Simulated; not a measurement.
# Pd3Tl3Y3, PBE: a self-consistent calculation at fixed positions

Program: an electronic-structure code (development build), plane waves with its own PAW datasets. The cell matches entry 1523613 of the Crystallography Open Database, at 0.981 times its volume per atom.

## Input

Lengths are in Å, energies in eV and positions fractional. Keys for the starting density, mixing and convergence are left out.

```yaml
crystal:
  lattice:
    - [3.84965, 6.667785, 0.0]
    - [-3.84965, 6.667785, 0.0]
    - [0.0, 0.0, 3.727423]
  atoms:
    - { symbol: Pd, position: [0.0, 0.0, 0.5] }
    - { symbol: Tl, position: [0.245, 0.755, 0.0] }
    - { symbol: Tl, position: [0.755, 1.0, 0.0] }
    - { symbol: Tl, position: [0.0, 0.245, 0.0] }
    - { symbol: Pd, position: [0.3333, 0.3334, 0.0] }
    - { symbol: Pd, position: [0.6667, 0.6666, 0.0] }
    - { symbol: "Y", position: [0.585, 0.415, 0.5] }
    - { symbol: "Y", position: [0.415, 0.0, 0.5] }
    - { symbol: "Y", position: [1.0, 0.585, 0.5] }
kpoints:
  mp_grid: { grid: [3, 3, 5], shift: [0.0, 0.0, 0.5] }
magnetization:
  spin_polarized: false
scf:
  occupations: { method: fermi_dirac }
  lower_state_search: "off"
hamiltonian:
  pseudopotentials: { kind: paw }
  xc: pbe
basis:
  ecutwfc: 420
```

## Result

- Free energy: -66802.4790 eV per cell, -7422.4977 eV per atom (its zero depends on the PAW datasets)
- Energy extrapolated to zero smearing: -66802.3946 eV per cell
- Valence electrons: 126
- k-points at the start of the run: 12
- Spin: not polarised

Electrons near each atom are the smooth valence density's integral over a sphere (radii in Å: Pd 1.40, Tl 1.40, Y 1.40). The spheres may overlap, only waves up to 11 Å⁻¹ are summed, and the values aren't ionic charges.

| Atom | Electrons |
|---|---|
| Pd 1 | 17.61 |
| Tl 2 | 11.52 |
| Tl 3 | 11.52 |
| Tl 4 | 11.52 |
| Pd 5 | 17.36 |
| Pd 6 | 17.36 |
| Y 7 | 8.88 |
| Y 8 | 8.88 |
| Y 9 | 8.88 |

Long-wave Fourier components of the smooth valence density, as its integral over the cell times exp(-iG·r), in electrons:

| h k l | d, Å | Re | Im |
|---|---|---|---|
| 0 1 0 | 6.668 | 5.32 | 0.00 |
| 1 0 0 | 6.668 | 5.34 | 0.00 |
| 1 1 0 | 6.668 | 5.34 | 0.00 |
| 1 2 0 | 3.850 | 24.8 | 4.14 |
| 1 -1 0 | 3.850 | 24.8 | 4.14 |
| 2 1 0 | 3.850 | 24.8 | -4.14 |
| 0 0 1 | 3.727 | 19.4 | 0.00 |
| 0 2 0 | 3.334 | 3.82 | 0.00 |
| 2 0 0 | 3.334 | 3.79 | 0.00 |
| 2 2 0 | 3.334 | 3.79 | 0.00 |
| 0 1 1 | 3.254 | -12.8 | 0.00 |
| 0 1 -1 | 3.254 | -12.8 | 0.00 |
| 1 0 1 | 3.254 | -12.8 | 0.00 |
| 1 0 -1 | 3.254 | -12.8 | 0.00 |

This state isn't known to be the ground state.
